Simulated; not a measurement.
# As3Zn3Li3, r2SCAN: a self-consistent calculation at fixed positions

Program: an electronic-structure code (development build), plane waves with its own PAW datasets. The cell is a known structure type with other elements put in, at an estimated volume, with no exact symmetry. It was generated, and needn't be a real material.

## Input

Lengths are in Å, energies in eV and positions fractional. Keys for the starting density, mixing and convergence are left out.

```yaml
crystal:
  lattice:
    - [2.15780897, 3.67945597, -0.04607725]
    - [-2.15113839, 3.67560455, -0.00914465]
    - [-0.08086103, -0.06980455, 9.13454856]
  atoms:
    - { symbol: As, position: [0.0559, 0.96121, 0.011266] }
    - { symbol: Zn, position: [0.961845, 0.093209, 0.32079] }
    - { symbol: Zn, position: [0.928055, 0.966688, 0.721522] }
    - { symbol: Li, position: [0.300381, 0.359947, 0.513319] }
    - { symbol: Zn, position: [0.671285, 0.605127, 0.987506] }
    - { symbol: Li, position: [0.372187, 0.351307, 0.189667] }
    - { symbol: Li, position: [0.378271, 0.339051, 0.845255] }
    - { symbol: As, position: [0.629692, 0.710095, 0.359485] }
    - { symbol: As, position: [0.688925, 0.638735, 0.649138] }
kpoints:
  mp_grid: { grid: [5, 5, 2], shift: [0.0, 0.0, 0.5] }
magnetization:
  spin_polarized: false
scf:
  occupations: { method: fermi_dirac }
  lower_state_search: "off"
hamiltonian:
  pseudopotentials: { kind: paw }
  xc: r2scan
basis:
  ecutwfc: 500
```

## Result

- Free energy: -25188.0699 eV per cell, -2798.6744 eV per atom (its zero depends on the PAW datasets)
- Energy extrapolated to zero smearing: -25188.0131 eV per cell
- Valence electrons: 90
- k-points at the start of the run: 25
- Spin: not polarised

Electrons near each atom are the smooth valence density's integral over a sphere (radii in Å: As 1.40, Zn 1.40, Li 1.40). The spheres may overlap, only waves up to 11 Å⁻¹ are summed, and the values aren't ionic charges.

| Atom | Electrons |
|---|---|
| As 1 | 14.24 |
| Zn 2 | 11.40 |
| Zn 3 | 11.49 |
| Li 4 | 2.71 |
| Zn 5 | 11.40 |
| Li 6 | 2.73 |
| Li 7 | 2.82 |
| As 8 | 14.23 |
| As 9 | 14.28 |

Long-wave Fourier components of the smooth valence density, as the integral over the cell of the density times exp(-iG·r), in electrons:

| h k l | d, Å | Re | Im |
|---|---|---|---|
| 0 0 1 | 9.133 | 1.01 | 1.25 |
| 0 0 2 | 4.566 | 0.06 | 4.62 |
| 1 0 0 | 3.720 | 8.11 | 24.7 |
| 0 1 0 | 3.715 | 6.81 | 20.1 |
| 1 1 0 | 3.677 | 12.7 | -21.8 |
| 1 0 -1 | 3.473 | 12.3 | -9.59 |
| 0 1 1 | 3.450 | -0.29 | -4.63 |
| 0 1 -1 | 3.432 | 9.95 | 1.18 |
| 1 1 -1 | 3.429 | 18.9 | 3.32 |
| 1 0 1 | 3.418 | 2.34 | -6.37 |
| 1 1 1 | 3.393 | 5.03 | 0.72 |
| 0 0 3 | 3.044 | 44.3 | -5.31 |
| 1 0 -2 | 2.917 | -3.23 | -3.63 |
| 0 1 2 | 2.892 | -4.79 | 8.57 |

This state isn't known to be the ground state.
